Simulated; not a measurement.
# H8Cl2N4Zn, a composed functional: a self-consistent calculation at fixed positions

Program: an electronic-structure code (development build), plane waves with its own PAW datasets. The cell is a slab in vacuum. It was generated, and needn't be a real material.

## Input

Lengths are in Å, energies in eV and positions fractional. Keys for the starting density, mixing and convergence are left out.

```yaml
crystal:
  lattice:
    - [6.405452, 0.0, 0.0]
    - [-0.022998, -6.201793, 0.0]
    - [0.0, 0.0, 20.28392709]
  atoms:
    - { symbol: H, position: [0.792646, 0.060365, 0.49875006] }
    - { symbol: H, position: [0.055316, 0.726172, 0.44720573] }
    - { symbol: H, position: [0.539322, 0.151784, 0.56417709] }
    - { symbol: H, position: [0.013617, 0.339109, 0.43551092] }
    - { symbol: Cl, position: [0.973452, 0.401749, 0.580949] }
    - { symbol: Cl, position: [0.369786, 0.734325, 0.47391785] }
    - { symbol: "N", position: [0.904212, 0.91135, 0.5051351] }
    - { symbol: "N", position: [0.880781, 0.806857, 0.44888698] }
    - { symbol: "N", position: [0.454042, 0.264448, 0.56599368] }
    - { symbol: "N", position: [0.188881, 0.264418, 0.43513294] }
    - { symbol: H, position: [0.826425, 0.841204, 0.54609191] }
    - { symbol: H, position: [0.76405, 0.629312, 0.45506537] }
    - { symbol: H, position: [0.535001, 0.372504, 0.52710877] }
    - { symbol: H, position: [0.287165, 0.403561, 0.419051] }
    - { symbol: Zn, position: [0.147898, 0.084689, 0.53988819] }
kpoints:
  mp_grid: { grid: [3, 3, 1], shift: [0.0, 0.0, 0.0] }
magnetization:
  spin_polarized: false
scf:
  occupations: { method: fermi_dirac, width: 0.044 }
  lower_state_search: "off"
hamiltonian:
  pseudopotentials: { kind: paw }
  xc:
    exchange: { pbe: { weight: 1.0, kappa: 1.272, mu: 0.267 } }
    correlation: { pbe: { weight: 1.0, beta: 0.0558 } }
efield:
  axis: 3
  dipole_correction: true
basis:
  ecutwfc: 420
```

## Result

- Free energy: -7218.6319 eV per cell, -481.2421 eV per atom (its zero depends on the PAW datasets)
- Energy extrapolated to zero smearing: -7218.6144 eV per cell
- Valence electrons: 54
- k-points at the start of the run: 5
- Spin: not polarised

Electrons near each atom are the smooth valence density's integral over a sphere (radii in Å: H 0.66, Cl 1.28, N 1.02, Zn 1.40). The spheres may overlap, only waves up to 11 Å⁻¹ are summed, and the values aren't ionic charges.

| Atom | Electrons |
|---|---|
| H 1 | 0.75 |
| H 2 | 0.69 |
| H 3 | 1.26 |
| H 4 | 0.70 |
| Cl 5 | 6.15 |
| Cl 6 | 6.13 |
| N 7 | 5.57 |
| N 8 | 5.28 |
| N 9 | 5.04 |
| N 10 | 4.72 |
| H 11 | 0.89 |
| H 12 | 0.59 |
| H 13 | 0.75 |
| H 14 | 0.80 |
| Zn 15 | 11.06 |

Long-wave Fourier components of the smooth valence density, as its integral over the cell times exp(-iG·r), in electrons:

| h k l | d, Å | Re | Im |
|---|---|---|---|
| 0 0 1 | 20.284 | -50.5 | 3.17 |
| 0 0 2 | 10.142 | 40.9 | -5.39 |
| 0 0 3 | 6.761 | -27.7 | 6.15 |
| 1 0 0 | 6.405 | 13.1 | -10.5 |
| 0 1 0 | 6.202 | 7.54 | -6.04 |
| 1 0 1 | 6.108 | -12.1 | 10.7 |
| 1 0 -1 | 6.108 | -12.2 | 8.99 |
| 0 1 1 | 5.931 | -2.41 | 5.10 |
| 0 1 -1 | 5.931 | -13.5 | 4.59 |
| 1 0 2 | 5.416 | 9.08 | -9.47 |
| 1 0 -2 | 5.416 | 9.91 | -6.67 |
| 0 1 2 | 5.291 | -1.08 | -2.69 |
| 0 1 -2 | 5.291 | 18.9 | -0.66 |
| 0 0 4 | 5.071 | 14.0 | -5.59 |

This state isn't known to be the ground state.
